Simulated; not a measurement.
# Se8Hg2Sn2Pt4, PBE: a self-consistent calculation at fixed positions

Program: an electronic-structure code (development build), plane waves with its own PAW datasets. The cell is a known structure type with other elements put in, at an estimated volume. It was generated, and needn't be a real material.

## Input

Lengths are in Å, energies in eV and positions fractional. Keys for the starting density, mixing and convergence are left out.

```yaml
crystal:
  lattice:
    - [8.316147, 0.0, 0.0]
    - [0.0, 7.214338, 0.0]
    - [0.0, 0.0, 6.870429]
  atoms:
    - { symbol: Se, position: [0.0, 0.637, 0.148] }
    - { symbol: Se, position: [0.5, 0.363, 0.648] }
    - { symbol: Hg, position: [0.0, 0.6398, 0.53] }
    - { symbol: Hg, position: [0.5, 0.3602, 0.03] }
    - { symbol: Se, position: [0.256, 0.178, 0.13] }
    - { symbol: Se, position: [0.244, 0.822, 0.63] }
    - { symbol: Se, position: [0.744, 0.178, 0.13] }
    - { symbol: Se, position: [0.756, 0.822, 0.63] }
    - { symbol: Sn, position: [0.0, 0.339, 0.03] }
    - { symbol: Sn, position: [0.5, 0.661, 0.53] }
    - { symbol: Pt, position: [0.2505, 0.1579, 0.502] }
    - { symbol: Pt, position: [0.2495, 0.8421, 0.002] }
    - { symbol: Pt, position: [0.7495, 0.1579, 0.502] }
    - { symbol: Pt, position: [0.7505, 0.8421, 0.002] }
    - { symbol: Se, position: [0.0, 0.32, 0.663] }
    - { symbol: Se, position: [0.5, 0.68, 0.163] }
kpoints:
  mp_grid: { grid: [2, 3, 3], shift: [0.5, 0.0, 0.5] }
magnetization:
  spin_polarized: false
scf:
  occupations: { method: methfessel_paxton, width: 0.2223 }
  lower_state_search: "off"
hamiltonian:
  pseudopotentials: { kind: paw }
  xc: pbe
basis:
  ecutwfc: 420
```

## Result

- Free energy: -133516.6910 eV per cell, -8344.7932 eV per atom (its zero depends on the PAW datasets)
- Energy extrapolated to zero smearing: -133516.6824 eV per cell
- Valence electrons: 268
- k-points at the start of the run: 4
- Spin: not polarised

Electrons near each atom are the smooth valence density's integral over a sphere (radii in Å: Se 1.40, Hg 1.40, Sn 1.40, Pt 1.40). The spheres may overlap, only waves up to 11 Å⁻¹ are summed, and the values aren't ionic charges.

| Atom | Electrons |
|---|---|
| Se 1 | 15.17 |
| Se 2 | 15.17 |
| Hg 3 | 18.80 |
| Hg 4 | 18.80 |
| Se 5 | 15.15 |
| Se 6 | 15.15 |
| Se 7 | 15.15 |
| Se 8 | 15.15 |
| Sn 9 | 12.55 |
| Sn 10 | 12.55 |
| Pt 11 | 16.83 |
| Pt 12 | 16.83 |
| Pt 13 | 16.83 |
| Pt 14 | 16.83 |
| Se 15 | 15.12 |
| Se 16 | 15.12 |

Long-wave Fourier components of the smooth valence density, as its integral over the cell times exp(-iG·r), in electrons:

| h k l | d, Å | Re | Im |
|---|---|---|---|
| 0 1 0 | 7.214 | -6.49 | 0.00 |
| 1 1 0 | 5.449 | 0.00 | 4.83 |
| 1 -1 0 | 5.449 | 0.00 | -4.83 |
| 1 0 1 | 5.297 | -10.0 | 5.05 |
| 1 0 -1 | 5.297 | -10.0 | -5.05 |
| 0 1 1 | 4.975 | -5.68 | -1.96 |
| 0 1 -1 | 4.975 | 5.68 | -1.96 |
| 1 1 1 | 4.269 | 3.91 | 3.05 |
| 1 1 -1 | 4.269 | 3.91 | -3.05 |
| 1 -1 1 | 4.269 | 3.91 | 3.05 |
| 1 -1 -1 | 4.269 | 3.91 | -3.05 |
| 2 0 0 | 4.158 | -3.72 | 0.00 |
| 0 2 0 | 3.607 | -82.1 | 0.00 |
| 2 1 0 | 3.603 | -102 | 0.00 |

This state isn't known to be the ground state.
